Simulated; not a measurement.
# La2GeMg2O8H2, PBEsol: a self-consistent calculation at fixed positions

Program: an electronic-structure code (development build), plane waves with its own PAW datasets. The cell is a stack of two films. It was generated, and needn't be a real material.

## Input

Lengths are in Å, energies in eV and positions fractional. Keys for the starting density, mixing and convergence are left out.

```yaml
crystal:
  lattice:
    - [5.675488, 0.004124, 0.003658]
    - [2.678064, -4.835144, -0.000789]
    - [0.004265, 0.003437, 6.608156]
  atoms:
    - { symbol: La, position: [0.57431, 0.19141, 0.439198] }
    - { symbol: Ge, position: [0.243882, 0.843675, 0.273202] }
    - { symbol: Mg, position: [0.879974, 0.52225, 0.599259] }
    - { symbol: O, position: [0.345434, 0.058841, 0.110673] }
    - { symbol: O, position: [0.591533, 0.677088, 0.397516] }
    - { symbol: O, position: [0.075244, 0.136233, 0.466926] }
    - { symbol: O, position: [0.887114, 0.012521, 0.150463] }
    - { symbol: O, position: [0.367335, 0.573343, 0.070967] }
    - { symbol: O, position: [0.14294, 0.640737, 0.41208] }
    - { symbol: La, position: [0.911066, 0.512399, 0.097938] }
    - { symbol: Mg, position: [0.580969, 0.644401, 0.796795] }
    - { symbol: O, position: [0.77512, 0.858071, 0.741723] }
    - { symbol: O, position: [0.381751, 0.396096, 0.839695] }
    - { symbol: H, position: [0.066932, 0.22055, 0.915519] }
    - { symbol: H, position: [0.185479, 0.499073, 0.881568] }
kpoints:
  mp_grid: { grid: [4, 4, 3], shift: [0.0, 0.5, 0.0] }
magnetization:
  spin_polarized: false
scf:
  occupations: { method: fermi_dirac, width: 0.0746 }
  lower_state_search: "off"
hamiltonian:
  pseudopotentials: { kind: paw }
  xc: pbesol
basis:
  ecutwfc: 420
```

## Result

- Free energy: -24916.8937 eV per cell, -1661.1262 eV per atom (its zero depends on the PAW datasets)
- Energy extrapolated to zero smearing: -24916.8405 eV per cell
- Valence electrons: 106
- k-points at the start of the run: 24
- Spin: not polarised

Electrons near each atom are the smooth valence density's integral over a sphere (radii in Å: La 1.40, Ge 1.40, Mg 1.40, O 0.95, H 0.66). The spheres may overlap, only waves up to 11 Å⁻¹ are summed, and the values aren't ionic charges.

| Atom | Electrons |
|---|---|
| La 1 | 8.11 |
| Ge 2 | 14.80 |
| Mg 3 | 9.99 |
| O 4 | 5.57 |
| O 5 | 5.70 |
| O 6 | 5.62 |
| O 7 | 5.58 |
| O 8 | 5.60 |
| O 9 | 5.72 |
| La 10 | 8.32 |
| Mg 11 | 9.39 |
| O 12 | 5.59 |
| O 13 | 5.64 |
| H 14 | 0.61 |
| H 15 | 0.98 |

Long-wave Fourier components of the smooth valence density, as its integral over the cell times exp(-iG·r), in electrons:

| h k l | d, Å | Re | Im |
|---|---|---|---|
| 0 0 1 | 6.608 | -5.47 | -13.6 |
| 1 0 0 | 4.967 | -1.70 | -2.71 |
| 0 1 0 | 4.837 | -9.27 | 16.5 |
| 1 1 0 | 4.823 | 2.25 | -9.36 |
| 1 0 1 | 3.974 | -24.8 | -11.6 |
| 1 0 -1 | 3.967 | 13.1 | 0.56 |
| 0 1 -1 | 3.905 | -4.26 | 15.2 |
| 0 1 1 | 3.901 | 1.77 | -16.3 |
| 1 1 1 | 3.897 | -1.40 | -12.2 |
| 1 1 -1 | 3.895 | 4.63 | 18.1 |
| 0 0 2 | 3.304 | -4.59 | 1.62 |
| 1 -1 0 | 2.845 | 3.79 | -2.32 |
| 2 1 0 | 2.836 | -3.43 | -15.4 |
| 1 2 0 | 2.764 | 15.8 | 7.52 |

This state isn't known to be the ground state.
